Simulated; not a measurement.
# In2Bi2, HSE06: a self-consistent calculation at fixed positions

Program: an electronic-structure code (development build), plane waves with its own PAW datasets. The cell is a crystal's, with a point defect. It was generated, and needn't be a real material.

## Input

Lengths are in Å, energies in eV and positions fractional. Keys for the starting density, mixing and convergence are left out.

```yaml
crystal:
  lattice:
    - [5.02714, -0.00195, 0.069967]
    - [-0.00195, 5.011705, -0.046448]
    - [0.068283, -0.04533, 4.894171]
  atoms:
    - { symbol: In, position: [0.033953, 0.069737, 0.041785] }
    - { symbol: Bi, position: [0.48342, 0.472054, 0.000342] }
    - { symbol: In, position: [0.020881, 0.481735, 0.353074] }
    - { symbol: Bi, position: [0.469949, 0.029388, 0.587892] }
kpoints:
  mp_grid: { grid: [2, 2, 3], shift: [0, 0, 0] }
magnetization:
  spin_polarized: false
scf:
  occupations: { method: fermi_dirac }
hamiltonian:
  pseudopotentials: { kind: paw }
  xc: hse06
basis:
  ecutwfc: 420
```

## Result

The hybrid ran on the mesh above. Its free energy and density were then corrected to a 4×4×4 mesh, by adding the change that a PBE run showed between the two meshes.

- Free energy: -36002.6162 eV per cell, -9000.6541 eV per atom (its zero depends on the PAW datasets)
- Valence electrons: 56
- k-points at the start of the run: 8
- Spin: not polarised

Electrons near each atom are the smooth valence density's integral over a sphere (radii in Å: In 1.40, Bi 1.40). The spheres may overlap, only waves up to 11 Å⁻¹ are summed, and the values aren't ionic charges.

| Atom | Electrons |
|---|---|
| In 1 | 11.47 |
| Bi 2 | 12.84 |
| In 3 | 11.49 |
| Bi 4 | 12.78 |

Long-wave Fourier components of the smooth valence density, as its integral over the cell times exp(-iG·r), in electrons:

| h k l | d, Å | Re | Im |
|---|---|---|---|
| 1 0 0 | 5.026 | -2.45 | -6.92 |
| 0 1 0 | 5.011 | -0.93 | -9.70 |
| 0 0 1 | 4.892 | 5.38 | -4.86 |
| 1 0 1 | 3.555 | 1.03 | -14.3 |
| 1 -1 0 | 3.549 | 0.67 | -0.05 |
| 1 1 0 | 3.548 | -2.15 | -2.54 |
| 0 1 -1 | 3.533 | -3.29 | -12.6 |
| 0 1 1 | 3.469 | -4.96 | 6.35 |
| 1 0 -1 | 3.458 | 1.88 | 12.9 |
| 1 -1 1 | 2.919 | 28.2 | 2.43 |
| 1 1 1 | 2.881 | 22.5 | -1.91 |
| 1 1 -1 | 2.863 | 24.4 | -2.56 |
| 1 -1 -1 | 2.829 | 20.7 | 2.19 |
| 2 0 0 | 2.513 | 23.9 | -0.66 |

This state isn't known to be the ground state.
